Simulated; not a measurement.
# Ge4Nb2, r2SCAN: a self-consistent calculation at fixed positions

Program: an electronic-structure code (development build), plane waves with its own PAW datasets. The cell is a known structure type with other elements put in, then strained and with its atoms displaced. It was generated, and needn't be a real material.

## Input

Lengths are in Å, energies in eV and positions fractional. Keys for the starting density, mixing and convergence are left out.

```yaml
crystal:
  lattice:
    - [0.087205, 3.385845, 0.019776]
    - [4.377513, -1.572298, -0.015334]
    - [-0.748214, 1.631435, -6.247212]
  atoms:
    - { symbol: Ge, position: [0.213107, 0.277762, 0.999758] }
    - { symbol: Ge, position: [0.891351, 0.71425, 0.027525] }
    - { symbol: Nb, position: [0.807267, 0.37802, 0.676608] }
    - { symbol: Nb, position: [0.131534, 0.629249, 0.312835] }
    - { symbol: Ge, position: [0.578387, 0.797476, 0.622777] }
    - { symbol: Ge, position: [0.356651, 0.210948, 0.396231] }
kpoints:
  mp_grid: { grid: [6, 4, 3], shift: [0.5, 0.5, 0.5] }
magnetization:
  spin_polarized: false
scf:
  occupations: { method: cold, width: 0.0437 }
  lower_state_search: "off"
hamiltonian:
  pseudopotentials: { kind: paw }
  xc: r2scan
basis:
  ecutwfc: 500
```

## Result

- Free energy: -26335.8208 eV per cell, -4389.3035 eV per atom (its zero depends on the PAW datasets)
- Energy extrapolated to zero smearing: -26335.8205 eV per cell
- Valence electrons: 82
- k-points at the start of the run: 36
- Spin: not polarised

Electrons near each atom are the smooth valence density's integral over a sphere (radii in Å: Ge 1.40, Nb 1.40). The spheres may overlap, only waves up to 11 Å⁻¹ are summed, and the values aren't ionic charges.

| Atom | Electrons |
|---|---|
| Ge 1 | 13.41 |
| Ge 2 | 13.49 |
| Nb 3 | 11.96 |
| Nb 4 | 12.04 |
| Ge 5 | 13.43 |
| Ge 6 | 13.50 |

Long-wave Fourier components of the smooth valence density, as the integral over the cell of the density times exp(-iG·r), in electrons:

| h k l | d, Å | Re | Im |
|---|---|---|---|
| 0 0 1 | 6.258 | -3.21 | -1.32 |
| 0 1 0 | 4.383 | -11.7 | 0.03 |
| 0 1 -1 | 3.819 | -2.85 | -0.02 |
| 0 1 1 | 3.398 | -4.95 | 1.84 |
| 1 0 0 | 3.154 | 2.56 | -5.08 |
| 0 0 2 | 3.129 | 12.7 | -4.31 |
| 1 0 1 | 3.068 | 0.34 | -7.49 |
| 1 -1 1 | 3.034 | 2.54 | -6.37 |
| 1 -1 0 | 2.989 | 7.93 | -5.91 |
| 0 1 -2 | 2.710 | -11.2 | -3.99 |
| 1 0 -1 | 2.618 | 31.4 | 3.80 |
| 1 -1 2 | 2.529 | 30.5 | -1.87 |
| 1 0 2 | 2.477 | 22.1 | -3.97 |
| 1 -1 -1 | 2.452 | 19.4 | -1.83 |

This state isn't known to be the ground state.
